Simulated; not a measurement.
# Si2Os2PrC, PBE: a self-consistent calculation at fixed positions

Program: an electronic-structure code (development build), plane waves with its own PAW datasets. The cell is a known structure type with other elements put in, then strained and with its atoms displaced. It was generated, and needn't be a real material.

## Input

Lengths are in Å, energies in eV and positions fractional. Keys for the starting density, mixing and convergence are left out.

```yaml
crystal:
  lattice:
    - [4.244167, 0.004037, 0.001521]
    - [0.004037, 4.254972, -0.020851]
    - [0.001952, -0.026766, 5.468077]
  atoms:
    - { symbol: Si, position: [0.50336, 0.495489, 0.267476] }
    - { symbol: Si, position: [0.519172, 0.488327, 0.719383] }
    - { symbol: Os, position: [0.996639, 0.499003, 0.990109] }
    - { symbol: Os, position: [0.499427, 0.996623, 0.000147] }
    - { symbol: Pr, position: [0.006905, 0.991175, 0.510716] }
    - { symbol: C, position: [0.982572, 0.977341, 0.999907] }
kpoints:
  mp_grid: { grid: [4, 4, 4], shift: [0.5, 0.0, 0.5] }
magnetization:
  spin_polarized: false
scf:
  occupations: { method: fermi_dirac }
  lower_state_search: "off"
hamiltonian:
  pseudopotentials: { kind: paw }
  xc: pbe
total_charge: -1
basis:
  ecutwfc: 420
```

## Result

- Free energy: -31211.7859 eV per cell, -5201.9643 eV per atom (its zero depends on the PAW datasets)
- Energy extrapolated to zero smearing: -31211.5706 eV per cell
- Valence electrons: 58
- k-points at the start of the run: 32
- Spin: not polarised

Electrons near each atom are the smooth valence density's integral over a sphere (radii in Å: Si 1.40, Os 1.40, Pr 1.40, C 1.06). The spheres may overlap, only waves up to 11 Å⁻¹ are summed, and the values aren't ionic charges.

| Atom | Electrons |
|---|---|
| Si 1 | 3.66 |
| Si 2 | 3.68 |
| Os 3 | 15.15 |
| Os 4 | 15.14 |
| Pr 5 | 10.54 |
| C 6 | 3.99 |

Long-wave Fourier components of the smooth valence density, as its integral over the cell times exp(-iG·r), in electrons:

| h k l | d, Å | Re | Im |
|---|---|---|---|
| 0 0 1 | 5.468 | 19.4 | 1.45 |
| 0 1 0 | 4.255 | 6.99 | 0.85 |
| 1 0 0 | 4.244 | 7.00 | 0.49 |
| 0 1 -1 | 3.374 | -3.51 | 0.36 |
| 1 0 1 | 3.354 | -3.61 | 1.84 |
| 1 0 -1 | 3.352 | -3.32 | -0.41 |
| 0 1 1 | 3.342 | -3.37 | 0.01 |
| 1 1 0 | 3.008 | -8.32 | 0.15 |
| 1 -1 0 | 3.002 | -8.30 | -0.89 |
| 0 0 2 | 2.734 | 21.4 | 0.20 |
| 1 1 -1 | 2.643 | -18.6 | 0.24 |
| 1 -1 1 | 2.640 | -18.3 | 0.22 |
| 1 1 1 | 2.628 | -18.3 | -0.11 |
| 1 -1 -1 | 2.623 | -18.4 | 0.60 |

This state isn't known to be the ground state.
